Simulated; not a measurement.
# Cu2C2, r2SCAN: a self-consistent calculation at fixed positions

Program: an electronic-structure code (development build), plane waves with its own PAW datasets. The cell is a known structure type with other elements put in, at an estimated volume. It was generated, and needn't be a real material.

## Input

Lengths are in Å, energies in eV and positions fractional. Keys for the starting density, mixing and convergence are left out.

```yaml
crystal:
  lattice:
    - [3.335499, 0.0, 0.0]
    - [-1.667749, 2.888629, 0.0]
    - [0.0, 0.0, 4.04877]
  atoms:
    - { symbol: Cu, position: [0.0, 0.0, 0.0] }
    - { symbol: Cu, position: [0.0, 0.0, 0.5] }
    - { symbol: C, position: [0.33333, 0.66667, 0.25] }
    - { symbol: C, position: [0.66666, 0.33333, 0.75] }
kpoints:
  mp_grid: { grid: [6, 6, 5], shift: [0.0, 0.0, 0.0] }
magnetization:
  spin_polarized: false
scf:
  occupations: { method: gaussian, width: 0.208 }
  lower_state_search: "off"
hamiltonian:
  pseudopotentials: { kind: paw }
  xc: r2scan
basis:
  ecutwfc: 500
```

## Result

- Free energy: -13757.5515 eV per cell, -3439.3879 eV per atom (its zero depends on the PAW datasets)
- Energy extrapolated to zero smearing: -13757.5195 eV per cell
- Valence electrons: 46
- k-points at the start of the run: 21
- Spin: not polarised

Electrons near each atom are the smooth valence density's integral over a sphere (radii in Å: Cu 1.40, C 1.06). The spheres may overlap, only waves up to 11 Å⁻¹ are summed, and the values aren't ionic charges.

| Atom | Electrons |
|---|---|
| Cu 1 | 19.70 |
| Cu 2 | 19.70 |
| C 3 | 3.46 |
| C 4 | 3.46 |

Long-wave Fourier components of the smooth valence density, as its integral over the cell times exp(-iG·r), in electrons:

| h k l | d, Å | Re | Im |
|---|---|---|---|
| 1 0 0 | 2.889 | 26.4 | 0.00 |
| 1 -1 0 | 2.889 | 26.4 | 0.00 |
| 0 1 0 | 2.889 | 26.4 | 0.00 |
| 1 0 1 | 2.352 | -2.71 | 0.00 |
| 1 0 -1 | 2.352 | 2.71 | 0.00 |
| 1 -1 1 | 2.352 | 2.71 | 0.00 |
| 1 -1 -1 | 2.352 | -2.71 | 0.00 |
| 0 1 1 | 2.352 | 2.71 | 0.00 |
| 0 1 -1 | 2.352 | -2.71 | 0.00 |
| 0 0 2 | 2.024 | 20.5 | 0.00 |
| 2 -1 0 | 1.668 | 20.5 | 0.00 |
| 1 1 0 | 1.668 | 20.5 | 0.00 |
| 1 -2 0 | 1.668 | 20.5 | 0.00 |
| 1 0 2 | 1.658 | 19.7 | 0.00 |

This state isn't known to be the ground state.
